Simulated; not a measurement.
# CaBi2O6, r2SCAN: a self-consistent calculation at fixed positions

Program: an electronic-structure code (development build), plane waves with its own PAW datasets. The cell is a known structure type with other elements put in, at an estimated volume. It was generated, and needn't be a real material.

## Input

Lengths are in Å, energies in eV and positions fractional. Keys for the starting density, mixing and convergence are left out.

```yaml
crystal:
  lattice:
    - [2.743129, 4.751238, 0.0]
    - [-2.743129, 4.751238, 0.0]
    - [0.0, 0.0, 5.287625]
  atoms:
    - { symbol: Ca, position: [0.0, 0.0, 0.0] }
    - { symbol: Bi, position: [0.33333, 0.33334, 0.5] }
    - { symbol: Bi, position: [0.66667, 0.66666, 0.5] }
    - { symbol: O, position: [0.6278, 0.3722, 0.2764] }
    - { symbol: O, position: [0.0, 0.6278, 0.2764] }
    - { symbol: O, position: [0.3722, 0.0, 0.2764] }
    - { symbol: O, position: [0.0, 0.3722, 0.7236] }
    - { symbol: O, position: [0.3722, 0.6278, 0.7236] }
    - { symbol: O, position: [0.6278, 0.0, 0.7236] }
kpoints:
  mp_grid: { grid: [4, 4, 4], shift: [0.0, 0.0, 0.0] }
magnetization:
  spin_polarized: false
scf:
  occupations: { method: cold, width: 0.0126 }
  lower_state_search: "off"
hamiltonian:
  pseudopotentials: { kind: paw }
  xc: r2scan
basis:
  ecutwfc: 500
```

## Result

- Free energy: -30052.7900 eV per cell, -3339.1989 eV per atom (its zero depends on the PAW datasets)
- Energy extrapolated to zero smearing: -30052.7900 eV per cell
- Valence electrons: 76
- k-points at the start of the run: 13
- Spin: not polarised

Electrons near each atom are the smooth valence density's integral over a sphere (radii in Å: Ca 1.40, Bi 1.40, O 0.95). The spheres may overlap, only waves up to 11 Å⁻¹ are summed, and the values aren't ionic charges.

| Atom | Electrons |
|---|---|
| Ca 1 | 8.29 |
| Bi 2 | 13.18 |
| Bi 3 | 13.18 |
| O 4 | 5.69 |
| O 5 | 5.69 |
| O 6 | 5.69 |
| O 7 | 5.69 |
| O 8 | 5.69 |
| O 9 | 5.69 |

Long-wave Fourier components of the smooth valence density, as the integral over the cell of the density times exp(-iG·r), in electrons:

| h k l | d, Å | Re | Im |
|---|---|---|---|
| 0 0 1 | 5.288 | -20.8 | 0.00 |
| 0 1 0 | 4.751 | -7.76 | 0.00 |
| 1 0 0 | 4.751 | -7.76 | 0.00 |
| 1 1 0 | 4.751 | -7.76 | 0.00 |
| 0 1 1 | 3.534 | 15.9 | 0.00 |
| 0 1 -1 | 3.534 | 15.9 | 0.00 |
| 1 0 1 | 3.534 | 15.9 | 0.00 |
| 1 0 -1 | 3.534 | 15.9 | 0.00 |
| 1 1 1 | 3.534 | 15.9 | 0.00 |
| 1 1 -1 | 3.534 | 15.9 | 0.00 |
| 1 2 0 | 2.743 | 7.19 | 0.00 |
| 1 -1 0 | 2.743 | 7.19 | 0.00 |
| 2 1 0 | 2.743 | 7.19 | 0.00 |
| 0 0 2 | 2.644 | -4.58 | 0.00 |

This state isn't known to be the ground state.
